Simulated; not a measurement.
# Ca2B4Rh4, PBE: a self-consistent calculation at fixed positions

Program: an electronic-structure code (development build), plane waves with its own PAW datasets. The cell is strained, with displaced atoms. It was generated, and needn't be a real material.

## Input

Lengths are in Å, energies in eV and positions fractional. Keys for the starting density, mixing and convergence are left out.

```yaml
crystal:
  lattice:
    - [0.010081, 4.501534, 2.779182]
    - [-0.002203, -4.563089, 2.876708]
    - [5.218825, 0.037828, -2.820782]
  atoms:
    - { symbol: Ca, position: [0.021726, 0.002673, 0.985635] }
    - { symbol: Ca, position: [0.72958, 0.261478, 0.498555] }
    - { symbol: B, position: [0.299217, 0.663109, 0.978559] }
    - { symbol: B, position: [0.669488, 0.326652, 0.979116] }
    - { symbol: B, position: [0.406536, 0.592191, 0.506529] }
    - { symbol: B, position: [0.051272, 0.918893, 0.472482] }
    - { symbol: Rh, position: [0.332847, 0.34561, 0.732207] }
    - { symbol: Rh, position: [0.640391, 0.603113, 0.228409] }
    - { symbol: Rh, position: [0.42129, 0.896089, 0.762519] }
    - { symbol: Rh, position: [0.092713, 0.62335, 0.229882] }
kpoints:
  mp_grid: { grid: [4, 4, 4], shift: [0.5, 0.0, 0.5] }
magnetization:
  spin_polarized: false
scf:
  occupations: { method: fermi_dirac }
  lower_state_search: "off"
hamiltonian:
  pseudopotentials: { kind: paw }
  xc: pbe
basis:
  ecutwfc: 420
```

## Result

- Free energy: -29872.2290 eV per cell, -2987.2229 eV per atom (its zero depends on the PAW datasets)
- Energy extrapolated to zero smearing: -29872.1914 eV per cell
- Valence electrons: 100
- k-points at the start of the run: 32
- Spin: not polarised

Electrons near each atom are the smooth valence density's integral over a sphere (radii in Å: Ca 1.40, B 1.15, Rh 1.40). The spheres may overlap, only waves up to 11 Å⁻¹ are summed, and the values aren't ionic charges.

| Atom | Electrons |
|---|---|
| Ca 1 | 8.59 |
| Ca 2 | 8.56 |
| B 3 | 3.12 |
| B 4 | 3.71 |
| B 5 | 3.19 |
| B 6 | 3.40 |
| Rh 7 | 16.98 |
| Rh 8 | 17.11 |
| Rh 9 | 17.04 |
| Rh 10 | 17.12 |

Long-wave Fourier components of the smooth valence density, as its integral over the cell times exp(-iG·r), in electrons:

| h k l | d, Å | Re | Im |
|---|---|---|---|
| 0 0 1 | 5.223 | 3.28 | 1.04 |
| 1 -1 0 | 4.532 | -0.19 | -4.71 |
| 0 1 0 | 4.397 | -12.6 | 9.38 |
| 0 1 -1 | 4.394 | -15.8 | -14.3 |
| 1 0 0 | 4.331 | -11.0 | -10.8 |
| 1 0 -1 | 4.319 | -14.8 | 15.9 |
| 1 -1 1 | 3.427 | -1.79 | -0.20 |
| 1 -1 -1 | 3.418 | 14.3 | -0.94 |
| 0 1 1 | 2.829 | 19.1 | 24.7 |
| 1 1 -1 | 2.827 | -0.12 | 3.33 |
| 0 1 -2 | 2.826 | 15.6 | -22.6 |
| 1 0 1 | 2.814 | 20.7 | -19.8 |
| 1 0 -2 | 2.803 | 15.7 | 14.1 |
| 0 0 2 | 2.611 | -22.4 | -3.65 |

This state isn't known to be the ground state.
